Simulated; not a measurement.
# InKRb2F6, r2SCAN: a self-consistent calculation at fixed positions

Program: an electronic-structure code (development build), plane waves with its own PAW datasets. The cell is strained, with displaced atoms. It was generated, and needn't be a real material.

## Input

Lengths are in Å, energies in eV and positions fractional. Keys for the starting density, mixing and convergence are left out.

```yaml
crystal:
  lattice:
    - [-0.021576, 6.158741, 0.073837]
    - [6.40253, -0.021576, -0.013707]
    - [3.20019, 3.016256, -4.284259]
  atoms:
    - { symbol: In, position: [0.999348, 0.998253, 0.995939] }
    - { symbol: K, position: [0.495836, 0.502183, 0.999066] }
    - { symbol: Rb, position: [0.74596, 0.240817, 0.506931] }
    - { symbol: Rb, position: [0.242669, 0.743433, 0.489414] }
    - { symbol: F, position: [0.254159, 0.809733, 0.001174] }
    - { symbol: F, position: [0.807667, 0.746961, 0.99044] }
    - { symbol: F, position: [0.741529, 0.195498, 0.995409] }
    - { symbol: F, position: [0.190887, 0.257795, 0.007925] }
    - { symbol: F, position: [0.201871, 0.209635, 0.576871] }
    - { symbol: F, position: [0.781891, 0.788232, 0.430121] }
kpoints:
  mp_grid: { grid: [4, 4, 4], shift: [0.0, 0.5, 0.5] }
magnetization:
  spin_polarized: false
scf:
  occupations: { method: gaussian, width: 0.0411 }
  lower_state_search: "off"
hamiltonian:
  pseudopotentials: { kind: paw }
  xc: r2scan
basis:
  ecutwfc: 500
```

## Result

- Free energy: -18580.0138 eV per cell, -1858.0014 eV per atom (its zero depends on the PAW datasets)
- Energy extrapolated to zero smearing: -18580.0138 eV per cell
- Valence electrons: 82
- k-points at the start of the run: 32
- Spin: not polarised

Electrons near each atom are the smooth valence density's integral over a sphere (radii in Å: In 1.40, K 1.40, Rb 1.40, F 0.96). The spheres may overlap, only waves up to 11 Å⁻¹ are summed, and the values aren't ionic charges.

| Atom | Electrons |
|---|---|
| In 1 | 12.59 |
| K 2 | 7.97 |
| Rb 3 | 7.46 |
| Rb 4 | 7.46 |
| F 5 | 6.79 |
| F 6 | 6.78 |
| F 7 | 6.77 |
| F 8 | 6.76 |
| F 9 | 6.86 |
| F 10 | 6.82 |

Long-wave Fourier components of the smooth valence density, as the integral over the cell of the density times exp(-iG·r), in electrons:

| h k l | d, Å | Re | Im |
|---|---|---|---|
| 0 1 1 | 5.152 | 10.2 | 0.37 |
| 0 1 0 | 5.131 | 10.6 | 0.15 |
| 1 0 0 | 5.070 | 10.7 | 0.06 |
| 1 0 1 | 4.955 | 8.23 | 0.13 |
| 1 -1 0 | 4.453 | 16.6 | 0.81 |
| 1 1 1 | 4.423 | 16.4 | -0.04 |
| 0 0 1 | 4.313 | 18.4 | 0.59 |
| 0 2 1 | 3.201 | 13.8 | 1.62 |
| 1 -1 -1 | 3.130 | 11.2 | -1.02 |
| 1 1 0 | 3.110 | 11.5 | 0.43 |
| 2 0 1 | 3.079 | 12.7 | 1.63 |
| 1 -1 1 | 3.067 | 11.1 | -0.05 |
| 1 1 2 | 3.066 | 10.3 | 1.60 |
| 1 -2 -1 | 2.717 | -7.32 | -0.76 |

This state isn't known to be the ground state.
